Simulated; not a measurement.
# La3Pd, PBE: a self-consistent calculation at fixed positions

Program: an electronic-structure code (development build), plane waves with its own PAW datasets. The cell is a known structure type with other elements put in, then strained and with its atoms displaced. It was generated, and needn't be a real material.

## Input

Lengths are in Å, energies in eV and positions fractional. Keys for the starting density, mixing and convergence are left out.

```yaml
crystal:
  lattice:
    - [4.827874, -0.081365, -0.047681]
    - [-0.081365, 4.863556, 0.162387]
    - [-0.047681, 0.162387, 5.016264]
  atoms:
    - { symbol: La, position: [0.975957, 0.482116, 0.501852] }
    - { symbol: La, position: [0.534596, 0.972818, 0.487896] }
    - { symbol: La, position: [0.508097, 0.467755, 0.976445] }
    - { symbol: Pd, position: [0.027022, 0.000648, 0.018045] }
kpoints:
  mp_grid: { grid: [4, 4, 4], shift: [0.0, 0.0, 0.0] }
magnetization:
  spin_polarized: false
scf:
  occupations: { method: fermi_dirac }
  lower_state_search: "off"
hamiltonian:
  pseudopotentials: { kind: paw }
  xc: pbe
basis:
  ecutwfc: 420
```

## Result

- Free energy: -25723.7098 eV per cell, -6430.9275 eV per atom (its zero depends on the PAW datasets)
- Energy extrapolated to zero smearing: -25723.6113 eV per cell
- Valence electrons: 51
- k-points at the start of the run: 36
- Spin: not polarised

Electrons near each atom are the smooth valence density's integral over a sphere (radii in Å: La 1.40, Pd 1.40). The spheres may overlap, only waves up to 11 Å⁻¹ are summed, and the values aren't ionic charges.

| Atom | Electrons |
|---|---|
| La 1 | 8.37 |
| La 2 | 8.36 |
| La 3 | 8.33 |
| Pd 4 | 17.12 |

Long-wave Fourier components of the smooth valence density, as its integral over the cell times exp(-iG·r), in electrons:

| h k l | d, Å | Re | Im |
|---|---|---|---|
| 0 0 1 | 5.007 | 7.77 | -1.13 |
| 0 1 0 | 4.854 | 8.06 | -1.11 |
| 1 0 0 | 4.825 | 7.86 | 0.44 |
| 0 1 1 | 3.605 | 8.39 | -4.11 |
| 1 0 -1 | 3.506 | 7.97 | -2.04 |
| 1 -1 0 | 3.479 | 8.07 | -1.71 |
| 1 0 1 | 3.444 | 7.55 | -5.48 |
| 0 1 -1 | 3.377 | 7.96 | 1.28 |
| 1 1 0 | 3.368 | 7.97 | -2.50 |
| 1 -1 -1 | 2.941 | 22.2 | -3.61 |
| 1 1 1 | 2.838 | 21.1 | -1.08 |
| 1 -1 1 | 2.781 | 20.6 | -4.30 |
| 1 1 -1 | 2.753 | 20.7 | -0.13 |
| 0 0 2 | 2.504 | 17.6 | -1.08 |

This state isn't known to be the ground state.
